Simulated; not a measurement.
# BeSm, a composed functional: a self-consistent calculation at fixed positions

Program: an electronic-structure code (development build), plane waves with its own PAW datasets. The cell is a known structure type with other elements put in, at an estimated volume. It was generated, and needn't be a real material.

## Input

Lengths are in Å, energies in eV and positions fractional. Keys for the starting density, mixing and convergence are left out.

```yaml
crystal:
  lattice:
    - [3.340482, 0.0, 0.0]
    - [0.0, 3.340482, 0.0]
    - [0.0, 0.0, 3.3801]
  atoms:
    - { symbol: Be, position: [0.0, 0.0, 0.0] }
    - { symbol: Sm, position: [0.5, 0.5, 0.5] }
kpoints:
  mp_grid: { grid: [3, 3, 3], shift: [0, 0, 0] }
magnetization:
  spin_polarized: false
scf:
  occupations: { method: fermi_dirac, width: 0.0153 }
hamiltonian:
  pseudopotentials: { kind: paw }
  xc: { preset: r2scan0, exx: 0.186 }
basis:
  ecutwfc: 500
```

## Result

The hybrid ran on the mesh above. Its free energy and density were then corrected to a 5×5×5 mesh, by adding the change that an r2SCAN run showed between the two meshes.

- Free energy: -8343.1593 eV per cell, -4171.5797 eV per atom (its zero depends on the PAW datasets)
- Valence electrons: 18
- Spin: not polarised

Electrons near each atom are the smooth valence density's integral over a sphere (radii in Å: Be 1.31, Sm 1.40). The spheres may overlap, only waves up to 11 Å⁻¹ are summed, and the values aren't ionic charges.

| Atom | Electrons |
|---|---|
| Be 1 | 1.73 |
| Sm 2 | 13.86 |

Long-wave Fourier components of the smooth valence density, as its integral over the cell times exp(-iG·r), in electrons:

| h k l | d, Å | Re | Im |
|---|---|---|---|
| 0 0 1 | 3.380 | -8.88 | 0.00 |
| 0 1 0 | 3.341 | -8.79 | 0.00 |
| 1 0 0 | 3.341 | -8.79 | 0.00 |
| 0 1 1 | 2.376 | 6.81 | 0.00 |
| 0 1 -1 | 2.376 | 6.84 | 0.00 |
| 1 0 1 | 2.376 | 6.81 | 0.00 |
| 1 0 -1 | 2.376 | 6.86 | 0.00 |
| 1 1 0 | 2.362 | 6.77 | 0.00 |
| 1 -1 0 | 2.362 | 6.78 | 0.00 |
| 1 1 1 | 1.936 | -4.95 | 0.00 |
| 1 1 -1 | 1.936 | -5.00 | 0.00 |
| 1 -1 1 | 1.936 | -4.97 | 0.00 |
| 1 -1 -1 | 1.936 | -4.99 | 0.00 |
| 0 0 2 | 1.690 | 3.48 | 0.00 |

A later search on this cell and these settings reached a lower state, so the state above isn't the ground state.
